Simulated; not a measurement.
# La2Ni4, r2SCAN0: a self-consistent calculation at fixed positions

Program: an electronic-structure code (development build), plane waves with its own PAW datasets. The cell is a known structure type with other elements put in, at an estimated volume. It was generated, and needn't be a real material.

## Input

Lengths are in Å, energies in eV and positions fractional. Keys for the starting density, mixing and convergence are left out.

```yaml
crystal:
  lattice:
    - [0.0, 3.742813, 3.742813]
    - [3.742813, 0.0, 3.742813]
    - [3.742813, 3.742813, 0.0]
  atoms:
    - { symbol: La, position: [0.0, 0.0, 0.0] }
    - { symbol: La, position: [0.25, 0.25, 0.25] }
    - { symbol: Ni, position: [0.625, 0.625, 0.625] }
    - { symbol: Ni, position: [0.125, 0.625, 0.625] }
    - { symbol: Ni, position: [0.625, 0.625, 0.125] }
    - { symbol: Ni, position: [0.625, 0.125, 0.625] }
kpoints:
  mp_grid: { grid: [3, 3, 3], shift: [0, 0, 0] }
magnetization:
  spin_polarized: false
scf:
  occupations: { method: fermi_dirac, width: 0.0557 }
hamiltonian:
  pseudopotentials: { kind: paw }
  xc: r2scan0
basis:
  ecutwfc: 500
```

## Result

The hybrid ran on the mesh above. Its free energy and density were then corrected to a 4×4×4 mesh, by adding the change that an r2SCAN run showed between the two meshes.

- Free energy: -35898.6037 eV per cell, -5983.1006 eV per atom (its zero depends on the PAW datasets)
- Valence electrons: 94
- k-points at the start of the run: 4
- Spin: not polarised

Electrons near each atom are the smooth valence density's integral over a sphere (radii in Å: La 1.40, Ni 1.38). The spheres may overlap, only waves up to 11 Å⁻¹ are summed, and the values aren't ionic charges.

| Atom | Electrons |
|---|---|
| La 1 | 8.43 |
| La 2 | 8.43 |
| Ni 3 | 17.64 |
| Ni 4 | 17.64 |
| Ni 5 | 17.64 |
| Ni 6 | 17.64 |

Long-wave Fourier components of the smooth valence density, as its integral over the cell times exp(-iG·r), in electrons:

| h k l | d, Å | Re | Im |
|---|---|---|---|
| 0 0 1 | 4.322 | -15.8 | 15.8 |
| 0 1 0 | 4.322 | -15.8 | 15.8 |
| 1 0 0 | 4.322 | -15.8 | 15.8 |
| 1 1 1 | 4.322 | -15.8 | -15.8 |
| 0 1 -1 | 2.647 | 6.14 | 0.00 |
| 1 0 -1 | 2.647 | 6.14 | 0.00 |
| 1 1 2 | 2.647 | 6.14 | 0.00 |
| 1 2 1 | 2.647 | 6.14 | 0.00 |
| 1 -1 0 | 2.647 | 6.14 | 0.00 |
| 2 1 1 | 2.647 | 6.14 | 0.00 |
| 0 1 2 | 2.257 | 18.4 | 18.4 |
| 0 2 1 | 2.257 | 18.4 | 18.4 |
| 1 0 2 | 2.257 | 18.4 | 18.4 |
| 1 1 -1 | 2.257 | 18.4 | -18.4 |

This state isn't known to be the ground state.
